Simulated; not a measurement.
# SPb, a composed functional: a self-consistent calculation at fixed positions

Program: an electronic-structure code (development build), plane waves with its own PAW datasets. The cell is a known structure type with other elements put in, then strained and with its atoms displaced. It was generated, and needn't be a real material.

## Input

Lengths are in Å, energies in eV and positions fractional. Keys for the starting density, mixing and convergence are left out.

```yaml
crystal:
  lattice:
    - [-0.00249, 3.113842, 3.090729]
    - [3.068536, -0.01406, 3.102298]
    - [3.111557, 3.168432, -0.057081]
  atoms:
    - { symbol: S, position: [0.521137, 0.460391, 0.502818] }
    - { symbol: Pb, position: [0.002256, 0.017973, 0.006562] }
kpoints:
  mp_grid: { grid: [5, 5, 5], shift: [0.5, 0.5, 0.5] }
magnetization:
  spin_polarized: false
scf:
  occupations: { method: fermi_dirac }
  lower_state_search: "off"
hamiltonian:
  pseudopotentials: { kind: paw }
  xc: { exchange: { slater: 0.27, rpw86: 0.73 }, correlation: lyp }
basis:
  ecutwfc: 420
```

## Result

- Free energy: -12745.5324 eV per cell, -6372.7662 eV per atom (its zero depends on the PAW datasets)
- Energy extrapolated to zero smearing: -12745.5323 eV per cell
- Valence electrons: 20
- k-points at the start of the run: 63
- Spin: not polarised

Electrons near each atom are the smooth valence density's integral over a sphere (radii in Å: S 1.32, Pb 1.40). The spheres may overlap, only waves up to 11 Å⁻¹ are summed, and the values aren't ionic charges.

| Atom | Electrons |
|---|---|
| S 1 | 5.17 |
| Pb 2 | 11.79 |

Long-wave Fourier components of the smooth valence density, as its integral over the cell times exp(-iG·r), in electrons:

| h k l | d, Å | Re | Im |
|---|---|---|---|
| 0 0 1 | 3.663 | 5.29 | -0.30 |
| 0 1 0 | 3.596 | 5.33 | -1.83 |
| 1 0 0 | 3.580 | 5.28 | 0.33 |
| 1 1 1 | 3.576 | 5.15 | -1.79 |
| 1 0 1 | 3.147 | 10.6 | -0.87 |
| 1 1 0 | 3.124 | 10.5 | -0.63 |
| 0 1 1 | 3.091 | 10.3 | -0.50 |
| 0 1 -1 | 2.242 | 6.36 | -0.03 |
| 1 1 2 | 2.220 | 6.18 | -0.95 |
| 1 0 -1 | 2.213 | 6.24 | -0.01 |
| 2 1 1 | 2.194 | 6.07 | -0.94 |
| 1 -1 0 | 2.191 | 6.02 | 0.05 |
| 1 2 1 | 2.182 | 5.82 | -0.97 |
| 1 0 2 | 1.914 | 3.35 | -0.29 |

This state isn't known to be the ground state.
